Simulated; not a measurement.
# I2Na2O8, a composed functional: a self-consistent calculation at fixed positions

Program: an electronic-structure code (development build), plane waves with its own PAW datasets. The cell is a slab in vacuum. It was generated, and needn't be a real material.

## Input

Lengths are in Å, energies in eV and positions fractional. Keys for the starting density, mixing and convergence are left out.

```yaml
crystal:
  lattice:
    - [7.032859, 0.0, 0.0]
    - [-1.975795, 4.904784, 0.0]
    - [0.0, 0.0, 15.819005]
  atoms:
    - { symbol: I, position: [0.128751, 0.06833, 0.11293] }
    - { symbol: I, position: [0.712442, 0.370468, 0.189785] }
    - { symbol: Na, position: [0.303014, 0.661546, 0.266475] }
    - { symbol: Na, position: [0.540522, 0.770432, 0.035485] }
    - { symbol: O, position: [0.915926, 0.1149, 0.063786] }
    - { symbol: O, position: [0.52918, 0.030762, 0.164677] }
    - { symbol: O, position: [0.070424, 0.901155, 0.2111] }
    - { symbol: O, position: [0.636603, 0.572661, 0.258058] }
    - { symbol: O, position: [0.92135, 0.319057, 0.234756] }
    - { symbol: O, position: [0.313857, 0.393177, 0.133843] }
    - { symbol: O, position: [0.765658, 0.53621, 0.098006] }
    - { symbol: O, position: [0.213394, 0.877386, 0.045431] }
kpoints:
  mp_grid: { grid: [3, 4, 1], shift: [0.5, 0.5, 0.0] }
magnetization:
  spin_polarized: false
scf:
  occupations: { method: cold, width: 0.1123 }
  lower_state_search: "off"
hamiltonian:
  pseudopotentials: { kind: paw }
  xc: { exchange: rpw86, correlation: lyp }
basis:
  ecutwfc: 420
```

## Result

- Free energy: -22690.7100 eV per cell, -1890.8925 eV per atom (its zero depends on the PAW datasets)
- Energy extrapolated to zero smearing: -22690.7100 eV per cell
- Valence electrons: 100
- k-points at the start of the run: 6
- Spin: not polarised

Electrons near each atom are the smooth valence density's integral over a sphere (radii in Å: I 1.40, Na 1.40, O 0.95). The spheres may overlap, only waves up to 11 Å⁻¹ are summed, and the values aren't ionic charges.

| Atom | Electrons |
|---|---|
| I 1 | 16.96 |
| I 2 | 17.18 |
| Na 3 | 8.16 |
| Na 4 | 8.16 |
| O 5 | 5.71 |
| O 6 | 5.70 |
| O 7 | 5.74 |
| O 8 | 5.75 |
| O 9 | 5.76 |
| O 10 | 5.77 |
| O 11 | 5.88 |
| O 12 | 5.78 |

Long-wave Fourier components of the smooth valence density, as its integral over the cell times exp(-iG·r), in electrons:

| h k l | d, Å | Re | Im |
|---|---|---|---|
| 0 0 1 | 15.819 | 51.2 | -71.6 |
| 0 0 2 | 7.910 | -18.7 | -54.5 |
| 1 0 0 | 6.524 | 1.76 | 1.50 |
| 1 0 1 | 6.031 | 6.37 | -2.95 |
| 1 0 -1 | 6.031 | -0.80 | -0.26 |
| 0 0 3 | 5.273 | -21.2 | -6.35 |
| 1 0 2 | 5.033 | 1.92 | -12.5 |
| 1 0 -2 | 5.033 | 0.60 | -1.89 |
| 0 1 0 | 4.905 | 0.89 | -3.20 |
| 1 -1 0 | 4.896 | 3.41 | -8.30 |
| 0 1 1 | 4.685 | 4.64 | 4.12 |
| 0 1 -1 | 4.685 | 17.6 | -8.22 |
| 1 -1 1 | 4.678 | -1.91 | -3.15 |
| 1 -1 -1 | 4.678 | 17.0 | -4.81 |

This state isn't known to be the ground state.
